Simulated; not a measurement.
# CeNi2Sn2, r2SCAN: a self-consistent calculation at fixed positions

Program: an electronic-structure code (development build), plane waves with its own PAW datasets. The cell is a known structure type with other elements put in, then strained and with its atoms displaced. It was generated, and needn't be a real material.

## Input

Lengths are in Å, energies in eV and positions fractional. Keys for the starting density, mixing and convergence are left out.

```yaml
crystal:
  lattice:
    - [0.001727, 4.531738, -0.001919]
    - [4.518621, 0.001727, -0.00624]
    - [2.267343, 2.268938, -5.193723]
  atoms:
    - { symbol: Ce, position: [0.004755, 0.00181, 0.993483] }
    - { symbol: Ni, position: [0.755198, 0.247808, 0.4968] }
    - { symbol: Ni, position: [0.249489, 0.745325, 0.506087] }
    - { symbol: Sn, position: [0.365695, 0.372892, 0.250063] }
    - { symbol: Sn, position: [0.630809, 0.634706, 0.746288] }
kpoints:
  mp_grid: { grid: [4, 4, 4], shift: [0.0, 0.0, 0.0] }
magnetization:
  spin_polarized: false
scf:
  occupations: { method: tetrahedron }
  lower_state_search: standard
hamiltonian:
  pseudopotentials: { kind: paw }
  xc: r2scan
basis:
  ecutwfc: 500
```

## Result

- Free energy: -30359.1845 eV per cell, -6071.8369 eV per atom (its zero depends on the PAW datasets)
- Valence electrons: 76
- k-points at the start of the run: 36
- Spin: not polarised

Electrons near each atom are the smooth valence density's integral over a sphere (radii in Å: Ce 1.40, Ni 1.38, Sn 1.40). The spheres may overlap, only waves up to 11 Å⁻¹ are summed, and the values aren't ionic charges.

| Atom | Electrons |
|---|---|
| Ce 1 | 9.09 |
| Ni 2 | 17.56 |
| Ni 3 | 17.56 |
| Sn 4 | 12.49 |
| Sn 5 | 12.51 |

Long-wave Fourier components of the smooth valence density, as the integral over the cell of the density times exp(-iG·r), in electrons:

| h k l | d, Å | Re | Im |
|---|---|---|---|
| 0 0 1 | 5.190 | -24.5 | 0.64 |
| 1 0 1 | 4.154 | -7.78 | -0.27 |
| 1 0 0 | 4.152 | -6.36 | -0.37 |
| 0 1 1 | 4.147 | -8.66 | 0.39 |
| 0 1 0 | 4.139 | -7.31 | 0.25 |
| 1 1 1 | 3.201 | -6.06 | 0.04 |
| 1 -1 0 | 3.199 | -6.01 | 1.54 |
| 1 0 2 | 2.751 | 13.1 | 0.59 |
| 0 1 2 | 2.751 | 15.6 | 0.27 |
| 1 0 -1 | 2.749 | 13.8 | -0.27 |
| 0 1 -1 | 2.743 | 15.9 | -0.56 |
| 1 1 2 | 2.728 | 30.6 | -0.13 |
| 1 -1 -1 | 2.725 | 29.3 | -0.94 |
| 1 1 0 | 2.721 | 28.4 | 0.04 |

This state isn't known to be the ground state. Spin polarisation was switched off, and a magnetic state may lie much lower.
